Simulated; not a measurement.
# S6Ag2Zn2Tl4, a composed functional: a self-consistent calculation at fixed positions

Program: an electronic-structure code (development build), plane waves with its own PAW datasets. The cell is a known structure type with other elements put in, at an estimated volume. It was generated, and needn't be a real material.

## Input

Lengths are in Å, energies in eV and positions fractional. Keys for the starting density, mixing and convergence are left out.

```yaml
crystal:
  lattice:
    - [7.49348, 0.0, 0.0]
    - [0.0, 3.859166, 0.0]
    - [-2.382792, 0.0, 10.175065]
  atoms:
    - { symbol: S, position: [0.04252, 0.25, 0.14656] }
    - { symbol: S, position: [0.95748, 0.75, 0.85344] }
    - { symbol: Ag, position: [0.05921, 0.25, 0.40581] }
    - { symbol: Ag, position: [0.94079, 0.75, 0.59419] }
    - { symbol: S, position: [0.6827, 0.25, 0.58521] }
    - { symbol: S, position: [0.3173, 0.75, 0.41479] }
    - { symbol: S, position: [0.1993, 0.25, 0.66085] }
    - { symbol: S, position: [0.8007, 0.75, 0.33915] }
    - { symbol: Zn, position: [0.59583, 0.25, 0.8966] }
    - { symbol: Zn, position: [0.40417, 0.75, 0.1034] }
    - { symbol: Tl, position: [0.53801, 0.25, 0.34548] }
    - { symbol: Tl, position: [0.46199, 0.75, 0.65452] }
    - { symbol: Tl, position: [0.18535, 0.25, 0.9271] }
    - { symbol: Tl, position: [0.81465, 0.75, 0.0729] }
kpoints:
  mp_grid: { grid: [3, 5, 2], shift: [0.0, 0.0, 0.0] }
magnetization:
  spin_polarized: false
scf:
  occupations: { method: fermi_dirac }
  lower_state_search: "off"
hamiltonian:
  pseudopotentials: { kind: paw }
  xc:
    exchange: { pbe: { weight: 1.0, kappa: 1.14, mu: 0.2091 } }
    correlation: { pbe: { weight: 1.0, beta: 0.048 } }
basis:
  ecutwfc: 420
```

## Result

- Free energy: -73054.4927 eV per cell, -5218.1780 eV per atom (its zero depends on the PAW datasets)
- Energy extrapolated to zero smearing: -73054.3741 eV per cell
- Valence electrons: 150
- k-points at the start of the run: 12
- Spin: not polarised

Electrons near each atom are the smooth valence density's integral over a sphere (radii in Å: S 1.32, Ag 1.40, Zn 1.40, Tl 1.40). The spheres may overlap, only waves up to 11 Å⁻¹ are summed, and the values aren't ionic charges.

| Atom | Electrons |
|---|---|
| S 1 | 5.31 |
| S 2 | 5.31 |
| Ag 3 | 17.98 |
| Ag 4 | 17.98 |
| S 5 | 5.32 |
| S 6 | 5.32 |
| S 7 | 5.25 |
| S 8 | 5.25 |
| Zn 9 | 10.90 |
| Zn 10 | 10.90 |
| Tl 11 | 11.32 |
| Tl 12 | 11.32 |
| Tl 13 | 11.34 |
| Tl 14 | 11.34 |

Long-wave Fourier components of the smooth valence density, as its integral over the cell times exp(-iG·r), in electrons:

| h k l | d, Å | Re | Im |
|---|---|---|---|
| 0 0 1 | 10.175 | -12.6 | 0.00 |
| 1 0 0 | 7.296 | 10.3 | 0.00 |
| 1 0 -1 | 6.696 | -13.3 | 0.00 |
| 1 0 1 | 5.377 | -13.6 | 0.00 |
| 0 0 2 | 5.088 | 20.7 | 0.00 |
| 1 0 -2 | 4.707 | 6.17 | 0.00 |
| 1 0 2 | 3.788 | 17.8 | 0.00 |
| 2 0 -1 | 3.713 | -22.3 | 0.00 |
| 2 0 0 | 3.648 | 26.6 | 0.00 |
| 0 1 1 | 3.608 | -7.17 | 0.00 |
| 0 1 -1 | 3.608 | 7.17 | 0.00 |
| 1 1 0 | 3.411 | -12.4 | 0.00 |
| 1 -1 0 | 3.411 | 12.4 | 0.00 |
| 0 0 3 | 3.392 | 17.9 | 0.00 |

This state isn't known to be the ground state.
